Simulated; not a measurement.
# S6P2Tl2, a composed functional: a self-consistent calculation at fixed positions

Program: an electronic-structure code (development build), plane waves with its own PAW datasets. The cell matches entry 7222697 of the Crystallography Open Database, at 1.044 times its volume per atom.

## Input

Lengths are in Å, energies in eV and positions fractional. Keys for the starting density, mixing and convergence are left out.

```yaml
crystal:
  lattice:
    - [0.0, 6.991589, 0.0]
    - [4.023308, -3.495795, 4.574662]
    - [4.023308, 3.495795, -4.574662]
  atoms:
    - { symbol: S, position: [0.5, 0.3051, 0.3051] }
    - { symbol: S, position: [0.5, 0.6949, 0.6949] }
    - { symbol: P, position: [0.3372, 0.3372, 0.6628] }
    - { symbol: P, position: [0.6628, 0.6628, 0.3372] }
    - { symbol: Tl, position: [0.0, 0.7351, 0.7351] }
    - { symbol: Tl, position: [0.0, 0.2649, 0.2649] }
    - { symbol: S, position: [0.4647, 0.222, 0.778] }
    - { symbol: S, position: [0.9793, 0.222, 0.778] }
    - { symbol: S, position: [0.5353, 0.778, 0.222] }
    - { symbol: S, position: [0.0207, 0.778, 0.222] }
kpoints:
  mp_grid: { grid: [2, 2, 2], shift: [0, 0, 0] }
magnetization:
  spin_polarized: false
scf:
  occupations: { method: methfessel_paxton, width: 0.2416 }
hamiltonian:
  pseudopotentials: { kind: paw }
  xc: { exchange: pbe, correlation: pbe, exx: { coeff: 0.105 } }
basis:
  ecutwfc: 420
```

## Result

The hybrid ran on the mesh above. Its free energy and density were then corrected to a 3×3×3 mesh, by adding the change that a PBE run showed between the two meshes.

- Free energy: -29818.0586 eV per cell, -2981.8059 eV per atom (its zero depends on the PAW datasets)
- Valence electrons: 72
- k-points at the start of the run: 5
- Spin: not polarised

Electrons near each atom are the smooth valence density's integral over a sphere (radii in Å: S 1.32, P 1.39, Tl 1.40). The spheres may overlap, only waves up to 11 Å⁻¹ are summed, and the values aren't ionic charges.

| Atom | Electrons |
|---|---|
| S 1 | 5.43 |
| S 2 | 5.43 |
| P 3 | 5.46 |
| P 4 | 5.46 |
| Tl 5 | 11.10 |
| Tl 6 | 11.10 |
| S 7 | 5.41 |
| S 8 | 5.41 |
| S 9 | 5.41 |
| S 10 | 5.41 |

Long-wave Fourier components of the smooth valence density, as its integral over the cell times exp(-iG·r), in electrons:

| h k l | d, Å | Re | Im |
|---|---|---|---|
| 0 0 1 | 6.042 | -5.79 | 0.00 |
| 0 1 0 | 6.042 | -5.79 | 0.00 |
| 1 0 0 | 5.555 | 8.12 | 0.00 |
| 1 -1 1 | 5.555 | 8.12 | 0.00 |
| 1 -1 0 | 5.278 | 8.95 | 0.00 |
| 1 0 1 | 5.278 | 8.95 | 0.00 |
| 0 1 -1 | 4.575 | 8.67 | 0.00 |
| 0 1 1 | 4.023 | -2.60 | 0.00 |
| 2 -1 1 | 3.496 | 13.1 | 0.00 |
| 1 0 -1 | 3.457 | -1.85 | 0.00 |
| 1 1 0 | 3.457 | -1.85 | 0.00 |
| 1 -2 1 | 3.457 | -1.85 | 0.00 |
| 1 -1 2 | 3.457 | -1.85 | 0.00 |
| 1 0 2 | 3.259 | -12.1 | 0.00 |

This state isn't known to be the ground state.
